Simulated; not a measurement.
# LuH, PBE: a self-consistent calculation at fixed positions

Program: an electronic-structure code (development build), plane waves with its own PAW datasets. The cell is a known structure type with other elements put in, then strained and with its atoms displaced. It was generated, and needn't be a real material.

## Input

Lengths are in Å, energies in eV and positions fractional. Keys for the starting density, mixing and convergence are left out.

```yaml
crystal:
  lattice:
    - [-0.007995, 2.313585, 2.281682]
    - [2.286881, 0.000342, 2.273345]
    - [2.288724, 2.307091, -0.001501]
  atoms:
    - { symbol: Lu, position: [0.005418, 0.941092, 0.97086] }
    - { symbol: H, position: [0.506128, 0.480571, 0.477175] }
kpoints:
  mp_grid: { grid: [7, 7, 7], shift: [0.0, 0.5, 0.5] }
magnetization:
  spin_polarized: false
scf:
  occupations: { method: fermi_dirac }
  lower_state_search: "off"
hamiltonian:
  pseudopotentials: { kind: paw }
  xc: pbe
basis:
  ecutwfc: 420
```

## Result

- Free energy: -14748.7164 eV per cell, -7374.3582 eV per atom (its zero depends on the PAW datasets)
- Energy extrapolated to zero smearing: -14748.6999 eV per cell
- Valence electrons: 26
- k-points at the start of the run: 172
- Spin: not polarised

Electrons near each atom are the smooth valence density's integral over a sphere (radii in Å: Lu 1.40, H 0.66). The spheres may overlap, only waves up to 11 Å⁻¹ are summed, and the values aren't ionic charges.

| Atom | Electrons |
|---|---|
| Lu 1 | 23.17 |
| H 2 | 0.68 |

Long-wave Fourier components of the smooth valence density, as its integral over the cell times exp(-iG·r), in electrons:

| h k l | d, Å | Re | Im |
|---|---|---|---|
| 1 0 0 | 2.657 | 15.3 | -0.52 |
| 0 0 1 | 2.647 | 15.0 | 2.81 |
| 1 1 1 | 2.644 | 13.2 | 7.76 |
| 0 1 0 | 2.644 | 14.2 | 5.68 |
| 1 0 1 | 2.310 | 14.7 | 2.17 |
| 0 1 1 | 2.292 | 12.6 | 7.57 |
| 1 1 0 | 2.278 | 13.9 | 4.69 |
| 1 -1 0 | 1.629 | 9.29 | -3.89 |
| 1 1 2 | 1.625 | 7.72 | 6.40 |
| 2 1 1 | 1.625 | 8.90 | 4.59 |
| 0 1 -1 | 1.620 | 9.82 | 1.79 |
| 1 0 -1 | 1.619 | 9.75 | -2.14 |
| 1 2 1 | 1.612 | 6.34 | 7.57 |
| 2 0 1 | 1.393 | 7.19 | 0.84 |

This state isn't known to be the ground state.
